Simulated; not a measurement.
# La3Mg3Tl3, PBE0: a self-consistent calculation at fixed positions

Program: an electronic-structure code (development build), plane waves with its own PAW datasets. The cell matches entry 7222792 of the Crystallography Open Database, at 0.992 times its volume per atom.

## Input

Lengths are in Å, energies in eV and positions fractional. Keys for the starting density, mixing and convergence are left out.

```yaml
crystal:
  lattice:
    - [7.791446, 0.0, 0.0]
    - [-3.895723, 6.747593, 0.0]
    - [0.0, 0.0, 4.765217]
  atoms:
    - { symbol: La, position: [0.42374, 0.0, 0.0] }
    - { symbol: La, position: [0.57626, 0.57626, 0.0] }
    - { symbol: La, position: [0.0, 0.42374, 0.0] }
    - { symbol: Mg, position: [0.7552, 0.0, 0.5] }
    - { symbol: Mg, position: [0.2448, 0.2448, 0.5] }
    - { symbol: Mg, position: [0.0, 0.7552, 0.5] }
    - { symbol: Tl, position: [0.0, 0.0, 0.0] }
    - { symbol: Tl, position: [0.6667, 0.3333, 0.5] }
    - { symbol: Tl, position: [0.3333, 0.6667, 0.5] }
kpoints:
  mp_grid: { grid: [2, 2, 2], shift: [0, 0, 0] }
magnetization:
  spin_polarized: false
scf:
  occupations: { method: fermi_dirac }
hamiltonian:
  pseudopotentials: { kind: paw }
  xc: pbe0
basis:
  ecutwfc: 420
```

## Result

The hybrid ran on the mesh above. Its free energy and density were then corrected to a 3×3×4 mesh, by adding the change that a PBE run showed between the two meshes.

- Free energy: -58871.0605 eV per cell, -6541.2289 eV per atom (its zero depends on the PAW datasets)
- Valence electrons: 102
- k-points at the start of the run: 6
- Spin: not polarised

Electrons near each atom are the smooth valence density's integral over a sphere (radii in Å: La 1.40, Mg 1.40, Tl 1.40). The spheres may overlap, only waves up to 11 Å⁻¹ are summed, and the values aren't ionic charges.

| Atom | Electrons |
|---|---|
| La 1 | 8.13 |
| La 2 | 8.13 |
| La 3 | 8.13 |
| Mg 4 | 8.89 |
| Mg 5 | 8.89 |
| Mg 6 | 8.89 |
| Tl 7 | 11.45 |
| Tl 8 | 11.51 |
| Tl 9 | 11.51 |

Long-wave Fourier components of the smooth valence density, as its integral over the cell times exp(-iG·r), in electrons:

| h k l | d, Å | Re | Im |
|---|---|---|---|
| 0 1 0 | 6.748 | 2.89 | 0.00 |
| 1 0 0 | 6.748 | 2.89 | 0.00 |
| 1 -1 0 | 6.748 | 2.87 | 0.00 |
| 0 0 1 | 4.765 | -14.3 | 0.00 |
| 1 1 0 | 3.896 | 12.4 | 5.35 |
| 2 -1 0 | 3.896 | 12.4 | -5.35 |
| 1 -2 0 | 3.896 | 12.4 | 5.35 |
| 0 1 1 | 3.892 | 4.84 | 0.00 |
| 0 1 -1 | 3.892 | 4.84 | 0.00 |
| 1 0 1 | 3.892 | 4.84 | 0.00 |
| 1 0 -1 | 3.892 | 4.84 | 0.00 |
| 1 -1 1 | 3.892 | 4.85 | 0.00 |
| 1 -1 -1 | 3.892 | 4.85 | 0.00 |
| 0 2 0 | 3.374 | 2.59 | 0.00 |

This state isn't known to be the ground state.
